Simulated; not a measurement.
# RbH, PBE: a self-consistent calculation at fixed positions

Program: an electronic-structure code (development build), plane waves with its own PAW datasets. The cell is a known structure type with other elements put in, then strained and with its atoms displaced. It was generated, and needn't be a real material.

## Input

Lengths are in Å, energies in eV and positions fractional. Keys for the starting density, mixing and convergence are left out.

```yaml
crystal:
  lattice:
    - [0.048586, 2.613397, 2.692149]
    - [2.737791, 0.044285, 2.69645]
    - [2.799949, 2.679857, -0.017874]
  atoms:
    - { symbol: Rb, position: [0.011369, 0.981615, 0.014954] }
    - { symbol: H, position: [0.494952, 0.514634, 0.483646] }
kpoints:
  mp_grid: { grid: [6, 6, 6], shift: [0.0, 0.0, 0.5] }
magnetization:
  spin_polarized: false
scf:
  occupations: { method: fermi_dirac }
  lower_state_search: "off"
hamiltonian:
  pseudopotentials: { kind: paw }
  xc: pbe
basis:
  ecutwfc: 420
```

## Result

- Free energy: -3283.2074 eV per cell, -1641.6037 eV per atom (its zero depends on the PAW datasets)
- Energy extrapolated to zero smearing: -3283.2074 eV per cell
- Valence electrons: 10
- k-points at the start of the run: 108
- Spin: not polarised

Electrons near each atom are the smooth valence density's integral over a sphere (radii in Å: Rb 1.40, H 0.66). The spheres may overlap, only waves up to 11 Å⁻¹ are summed, and the values aren't ionic charges.

| Atom | Electrons |
|---|---|
| Rb 1 | 7.52 |
| H 2 | 0.65 |

Long-wave Fourier components of the smooth valence density, as its integral over the cell times exp(-iG·r), in electrons:

| h k l | d, Å | Re | Im |
|---|---|---|---|
| 0 0 1 | 3.162 | 3.52 | -0.50 |
| 1 1 1 | 3.134 | 3.50 | -0.25 |
| 0 1 0 | 3.066 | 3.38 | 0.56 |
| 1 0 0 | 3.058 | 3.38 | -0.33 |
| 0 1 1 | 2.743 | 4.52 | 0.09 |
| 1 1 0 | 2.703 | 4.42 | 0.11 |
| 1 0 1 | 2.623 | 4.18 | -0.47 |
| 1 1 2 | 1.936 | 2.08 | -0.17 |
| 1 0 -1 | 1.930 | 2.07 | 0.00 |
| 1 2 1 | 1.921 | 2.04 | 0.08 |
| 0 1 -1 | 1.890 | 1.90 | 0.23 |
| 2 1 1 | 1.875 | 1.88 | -0.15 |
| 1 -1 0 | 1.858 | 1.80 | -0.21 |
| 0 1 2 | 1.668 | 0.57 | -0.09 |

This state isn't known to be the ground state.
